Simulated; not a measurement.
# Cl6Er4Ag2, PBE: a self-consistent calculation at fixed positions

Program: an electronic-structure code (development build), plane waves with its own PAW datasets. The cell is disordered. It was generated, and needn't be a real material.

## Input

Lengths are in Å, energies in eV and positions fractional. Keys for the starting density, mixing and convergence are left out.

```yaml
crystal:
  lattice:
    - [7.100548, -0.078921, 0.66717]
    - [-0.75597, 8.115231, 0.769462]
    - [-0.024742, 1.165073, 5.593598]
  atoms:
    - { symbol: Cl, position: [0.473143, 0.366027, 0.320361] }
    - { symbol: Cl, position: [0.401338, 0.717213, 0.494643] }
    - { symbol: Cl, position: [0.654041, 0.646321, 0.237808] }
    - { symbol: Cl, position: [0.414947, 0.187192, 0.060897] }
    - { symbol: Cl, position: [0.516584, 0.453835, 0.734728] }
    - { symbol: Cl, position: [0.670994, 0.9479, 0.225673] }
    - { symbol: Er, position: [0.268483, 0.832396, 0.925862] }
    - { symbol: Er, position: [0.879025, 0.393699, 0.043052] }
    - { symbol: Ag, position: [0.139541, 0.465651, 0.454349] }
    - { symbol: Ag, position: [0.72008, 0.74518, 0.736333] }
    - { symbol: Er, position: [0.693793, 0.146641, 0.679428] }
    - { symbol: Er, position: [0.064073, 0.009911, 0.369181] }
kpoints:
  mp_grid: { grid: [3, 3, 4], shift: [0.5, 0.0, 0.0] }
magnetization:
  spin_polarized: false
scf:
  occupations: { method: fermi_dirac }
  lower_state_search: "off"
hamiltonian:
  pseudopotentials: { kind: paw }
  xc: pbe
basis:
  ecutwfc: 420
```

## Result

- Free energy: -70004.5140 eV per cell, -5833.7095 eV per atom (its zero depends on the PAW datasets)
- Energy extrapolated to zero smearing: -70003.3414 eV per cell
- Valence electrons: 168
- k-points at the start of the run: 19
- Spin: not polarised

Electrons near each atom are the smooth valence density's integral over a sphere (radii in Å: Cl 1.28, Er 1.40, Ag 1.40). The spheres may overlap, only waves up to 11 Å⁻¹ are summed, and the values aren't ionic charges.

| Atom | Electrons |
|---|---|
| Cl 1 | 6.29 |
| Cl 2 | 6.30 |
| Cl 3 | 6.29 |
| Cl 4 | 6.29 |
| Cl 5 | 6.32 |
| Cl 6 | 6.23 |
| Er 7 | 19.89 |
| Er 8 | 19.88 |
| Ag 9 | 17.91 |
| Ag 10 | 17.96 |
| Er 11 | 19.92 |
| Er 12 | 19.92 |

Long-wave Fourier components of the smooth valence density, as its integral over the cell times exp(-iG·r), in electrons:

| h k l | d, Å | Re | Im |
|---|---|---|---|
| 0 1 0 | 7.762 | 1.68 | 2.45 |
| 1 0 0 | 7.051 | 2.43 | 12.1 |
| 1 -1 0 | 5.578 | -14.5 | 6.59 |
| 0 0 1 | 5.422 | -5.52 | 5.41 |
| 0 1 1 | 5.262 | -14.9 | 8.81 |
| 1 1 0 | 4.921 | 11.8 | -11.5 |
| 1 0 1 | 4.567 | -26.8 | -15.2 |
| 1 1 1 | 4.279 | -11.8 | -29.3 |
| 1 -1 -1 | 4.157 | -25.5 | -10.4 |
| 1 0 -1 | 4.071 | 15.4 | 25.8 |
| 0 1 -1 | 3.919 | 9.60 | 0.85 |
| 0 2 0 | 3.881 | 4.48 | 18.1 |
| 0 2 1 | 3.742 | -10.9 | -8.64 |
| 1 -1 1 | 3.665 | -29.3 | -38.5 |

This state isn't known to be the ground state.
